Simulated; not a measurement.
# BiRbF6, revPBE with spin-orbit coupling: a self-consistent calculation at fixed positions

Program: an electronic-structure code (development build), plane waves with its own PAW datasets. The cell is strained, with displaced atoms. It was generated, and needn't be a real material.

## Input

Lengths are in Å, energies in eV and positions fractional. Keys for the starting density, mixing and convergence are left out.

```yaml
crystal:
  lattice:
    - [3.727664, 2.227548, 2.69892]
    - [-3.812324, 2.263385, 2.792721]
    - [-0.011294, -4.144328, 2.452379]
  atoms:
    - { symbol: Bi, position: [0.991374, 0.005571, 0.99974] }
    - { symbol: Rb, position: [0.498793, 0.500644, 0.496933] }
    - { symbol: F, position: [0.718076, 0.780698, 0.099139] }
    - { symbol: F, position: [0.107171, 0.715276, 0.784663] }
    - { symbol: F, position: [0.784439, 0.100404, 0.716881] }
    - { symbol: F, position: [0.286054, 0.217444, 0.901337] }
    - { symbol: F, position: [0.895451, 0.286089, 0.21474] }
    - { symbol: F, position: [0.207715, 0.902893, 0.27484] }
kpoints:
  mp_grid: { grid: [4, 4, 4], shift: [0.5, 0.5, 0.0] }
magnetization:
  noncollinear: true
  spin_orbit: true
scf:
  occupations: { method: fermi_dirac }
hamiltonian:
  pseudopotentials: { kind: paw_fr }
  xc: revpbe
basis:
  ecutwfc: 420
```

## Result

- Free energy: -20578.5808 eV per cell, -2572.3226 eV per atom (its zero depends on the PAW datasets)
- Energy extrapolated to zero smearing: -20578.5808 eV per cell
- Valence electrons: 66
- k-points at the start of the run: 32
- Spin: spinor wavefunctions, with every site's spin moment under 0.01 μB

Electrons near each atom are the smooth valence density's integral over a sphere (radii in Å: Bi 1.40, Rb 1.40, F 0.96). The spheres may overlap, only waves up to 11 Å⁻¹ are summed, and the values aren't ionic charges.

| Atom | Electrons |
|---|---|
| Bi 1 | 14.83 |
| Rb 2 | 7.47 |
| F 3 | 6.79 |
| F 4 | 6.78 |
| F 5 | 6.89 |
| F 6 | 6.77 |
| F 7 | 6.83 |
| F 8 | 6.87 |

Long-wave Fourier components of the smooth valence density, as its integral over the cell times exp(-iG·r), in electrons:

| h k l | d, Å | Re | Im |
|---|---|---|---|
| 0 1 0 | 5.201 | 15.0 | -0.43 |
| 1 0 0 | 5.070 | 15.2 | 0.54 |
| 0 0 1 | 4.761 | 15.5 | -0.16 |
| 1 -1 0 | 3.769 | 11.9 | 0.54 |
| 0 1 -1 | 3.713 | 11.8 | -0.24 |
| 1 0 -1 | 3.688 | 11.3 | 0.54 |
| 1 1 0 | 3.506 | 16.0 | 0.34 |
| 0 1 1 | 3.340 | 15.1 | -0.08 |
| 1 0 1 | 3.287 | 15.1 | -0.11 |
| 1 1 -1 | 3.051 | 11.0 | 0.04 |
| 1 -1 -1 | 2.967 | 11.2 | 0.77 |
| 1 -1 1 | 2.943 | 9.82 | -0.22 |
| 1 1 1 | 2.639 | -21.0 | -0.10 |
| 0 2 0 | 2.600 | -5.12 | -0.59 |

This state isn't known to be the ground state.
